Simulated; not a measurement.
# PLiS4Zn, PBE: a self-consistent calculation at fixed positions

Program: an electronic-structure code (development build), plane waves with its own PAW datasets. The cell is strained, with displaced atoms. It was generated, and needn't be a real material.

## Input

Lengths are in Å, energies in eV and positions fractional. Keys for the starting density, mixing and convergence are left out.

```yaml
crystal:
  lattice:
    - [-0.002019, 5.747266, 0.003484]
    - [5.749402, -0.002019, -0.0139]
    - [2.884488, 2.869917, -4.457514]
  atoms:
    - { symbol: P, position: [0.751369, 0.258577, 0.498163] }
    - { symbol: Li, position: [0.50103, 0.50306, 0.001892] }
    - { symbol: S, position: [0.408589, 0.918438, 0.730784] }
    - { symbol: S, position: [0.074473, 0.138804, 0.267937] }
    - { symbol: S, position: [0.863596, 0.348566, 0.725859] }
    - { symbol: S, position: [0.643239, 0.58717, 0.270502] }
    - { symbol: Zn, position: [0.999575, 0.003017, 0.002671] }
kpoints:
  mp_grid: { grid: [4, 4, 4], shift: [0.5, 0.5, 0.0] }
magnetization:
  spin_polarized: false
scf:
  occupations: { method: fermi_dirac, width: 0.0383 }
  lower_state_search: "off"
hamiltonian:
  pseudopotentials: { kind: paw }
  xc: pbe
basis:
  ecutwfc: 420
```

## Result

- Free energy: -7892.2624 eV per cell, -1127.4661 eV per atom (its zero depends on the PAW datasets)
- Energy extrapolated to zero smearing: -7892.2624 eV per cell
- Valence electrons: 44
- k-points at the start of the run: 32
- Spin: not polarised

Electrons near each atom are the smooth valence density's integral over a sphere (radii in Å: P 1.39, Li 1.40, S 1.32, Zn 1.40). The spheres may overlap, only waves up to 11 Å⁻¹ are summed, and the values aren't ionic charges.

| Atom | Electrons |
|---|---|
| P 1 | 5.52 |
| Li 2 | 2.90 |
| S 3 | 5.44 |
| S 4 | 5.48 |
| S 5 | 5.52 |
| S 6 | 5.49 |
| Zn 7 | 11.45 |

Long-wave Fourier components of the smooth valence density, as the integral over the cell of the density times exp(-iG·r), in electrons:

| h k l | d, Å | Re | Im |
|---|---|---|---|
| 0 1 1 | 4.841 | 8.34 | 5.42 |
| 1 0 0 | 4.832 | 8.21 | 5.57 |
| 1 0 1 | 4.826 | 8.28 | -5.69 |
| 0 1 0 | 4.819 | 8.01 | -5.77 |
| 0 0 1 | 4.452 | 6.99 | -0.24 |
| 1 -1 0 | 4.066 | 8.59 | 0.42 |
| 1 1 1 | 4.063 | 8.60 | -0.60 |
| 1 -1 -1 | 3.009 | 12.0 | 10.5 |
| 1 1 2 | 3.005 | 11.5 | 9.46 |
| 1 1 0 | 2.997 | 12.2 | -10.3 |
| 1 -1 1 | 2.996 | 12.0 | -9.87 |
| 0 2 1 | 2.875 | 2.50 | -0.96 |
| 2 0 1 | 2.874 | 2.47 | -0.49 |
| 0 1 2 | 2.643 | 5.62 | -0.43 |

This state isn't known to be the ground state.
